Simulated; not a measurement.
# Mg9Pt27, a composed functional: a self-consistent calculation at fixed positions

Program: an electronic-structure code (development build), plane waves with its own PAW datasets. The cell is a slab in vacuum. It was generated, and needn't be a real material.

## Input

Lengths are in Å, energies in eV and positions fractional. Keys for the starting density, mixing and convergence are left out.

```yaml
crystal:
  lattice:
    - [3.974804, 0.0, 0.0]
    - [-0.019904, -3.857303, 0.0]
    - [0.0, 0.0, 49.12773305]
  atoms:
    - { symbol: Mg, position: [0.964691, 0.015383, 0.17542218] }
    - { symbol: Mg, position: [0.101071, 0.09973, 0.2444329] }
    - { symbol: Mg, position: [0.126258, 0.132051, 0.32445794] }
    - { symbol: Mg, position: [0.22791, 0.160289, 0.400613] }
    - { symbol: Mg, position: [0.269461, 0.201732, 0.47783436] }
    - { symbol: Mg, position: [0.369002, 0.22374, 0.55554599] }
    - { symbol: Mg, position: [0.407197, 0.283113, 0.63299104] }
    - { symbol: Mg, position: [0.462761, 0.327018, 0.70804067] }
    - { symbol: Mg, position: [0.555129, 0.422647, 0.78290108] }
    - { symbol: Pt, position: [0.49694, 0.534936, 0.17301836] }
    - { symbol: Pt, position: [0.528662, 0.554493, 0.25065822] }
    - { symbol: Pt, position: [0.660429, 0.626382, 0.32817318] }
    - { symbol: Pt, position: [0.639743, 0.663785, 0.400668] }
    - { symbol: Pt, position: [0.771589, 0.747144, 0.47712039] }
    - { symbol: Pt, position: [0.845833, 0.750201, 0.55308438] }
    - { symbol: Pt, position: [0.910187, 0.797524, 0.63462683] }
    - { symbol: Pt, position: [0.953491, 0.86512, 0.70644496] }
    - { symbol: Pt, position: [0.027887, 0.902174, 0.78300361] }
    - { symbol: Pt, position: [0.565835, 0.996666, 0.20875499] }
    - { symbol: Pt, position: [0.64571, 0.071128, 0.28729151] }
    - { symbol: Pt, position: [0.657617, 0.059037, 0.36373365] }
    - { symbol: Pt, position: [0.742579, 0.243303, 0.43942454] }
    - { symbol: Pt, position: [0.847582, 0.231411, 0.51809341] }
    - { symbol: Pt, position: [0.894495, 0.258301, 0.59391479] }
    - { symbol: Pt, position: [0.968437, 0.351321, 0.67204306] }
    - { symbol: Pt, position: [0.980267, 0.37986, 0.74536276] }
    - { symbol: Pt, position: [0.024138, 0.42482, 0.82486117] }
    - { symbol: Pt, position: [0.069724, 0.533565, 0.20919959] }
    - { symbol: Pt, position: [0.052675, 0.497709, 0.28847431] }
    - { symbol: Pt, position: [0.175517, 0.628878, 0.36689338] }
    - { symbol: Pt, position: [0.259997, 0.713582, 0.44235685] }
    - { symbol: Pt, position: [0.301618, 0.733214, 0.51499147] }
    - { symbol: Pt, position: [0.325289, 0.795651, 0.59025081] }
    - { symbol: Pt, position: [0.426172, 0.778644, 0.67766719] }
    - { symbol: Pt, position: [0.4823, 0.869219, 0.74943126] }
    - { symbol: Pt, position: [0.549355, 0.901762, 0.82698164] }
kpoints:
  mp_grid: { grid: [5, 5, 1], shift: [0.0, 0.5, 0.0] }
magnetization:
  spin_polarized: false
scf:
  occupations: { method: cold, width: 0.0607 }
  lower_state_search: "off"
hamiltonian:
  pseudopotentials: { kind: paw }
  xc: { exchange: rpbe, correlation: pbe }
efield:
  axis: 3
  dipole_correction: true
basis:
  ecutwfc: 420
```

## Result

- Free energy: -355835.8576 eV per cell, -9884.3294 eV per atom (its zero depends on the PAW datasets)
- Energy extrapolated to zero smearing: -355835.8567 eV per cell
- Valence electrons: 576
- k-points at the start of the run: 13
- Spin: not polarised

Electrons near each atom are the smooth valence density's integral over a sphere (radii in Å: Mg 1.40, Pt 1.40). The spheres may overlap, only waves up to 11 Å⁻¹ are summed, and the values aren't ionic charges.

| Atom | Electrons |
|---|---|
| Mg 1 | 9.56 |
| Mg 2 | 9.64 |
| Mg 3 | 9.67 |
| Mg 4 | 9.72 |
| Mg 5 | 9.64 |
| Mg 6 | 9.64 |
| Mg 7 | 9.30 |
| Mg 8 | 9.85 |
| Mg 9 | 9.56 |
| Pt 10 | 17.15 |
| Pt 11 | 17.19 |
| Pt 12 | 17.33 |
| Pt 13 | 17.51 |
| Pt 14 | 17.27 |
| Pt 15 | 17.29 |
| Pt 16 | 17.14 |
| Pt 17 | 17.49 |
| Pt 18 | 17.20 |
| Pt 19 | 17.34 |
| Pt 20 | 17.36 |
| Pt 21 | 17.50 |
| Pt 22 | 17.23 |
| Pt 23 | 17.26 |
| Pt 24 | 17.18 |
| Pt 25 | 17.44 |
| Pt 26 | 17.24 |
| Pt 27 | 16.87 |
| Pt 28 | 17.34 |
| Pt 29 | 17.44 |
| Pt 30 | 17.36 |
| Pt 31 | 17.28 |
| Pt 32 | 17.22 |
| Pt 33 | 17.21 |
| Pt 34 | 17.51 |
| Pt 35 | 17.29 |
| Pt 36 | 16.82 |

Long-wave Fourier components of the smooth valence density, as its integral over the cell times exp(-iG·r), in electrons:

| h k l | d, Å | Re | Im |
|---|---|---|---|
| 0 0 1 | 49.128 | -220 | 0.24 |
| 0 0 2 | 24.564 | -124 | 2.95 |
| 0 0 3 | 16.376 | -19.9 | -4.82 |
| 0 0 4 | 12.282 | 47.9 | 6.27 |
| 0 0 5 | 9.825 | 47.9 | 2.98 |
| 0 0 6 | 8.188 | 22.2 | -15.4 |
| 0 0 7 | 7.018 | -15.6 | 2.78 |
| 0 0 8 | 6.141 | -40.7 | 7.52 |
| 0 0 9 | 5.459 | -17.1 | 2.21 |
| 0 0 10 | 4.913 | 11.7 | 12.9 |
| 0 0 11 | 4.466 | 22.0 | -19.9 |
| 0 0 12 | 4.094 | 15.3 | -29.3 |
| 1 0 0 | 3.975 | 7.93 | 21.2 |
| 1 0 1 | 3.962 | -0.58 | 23.2 |

This state isn't known to be the ground state.
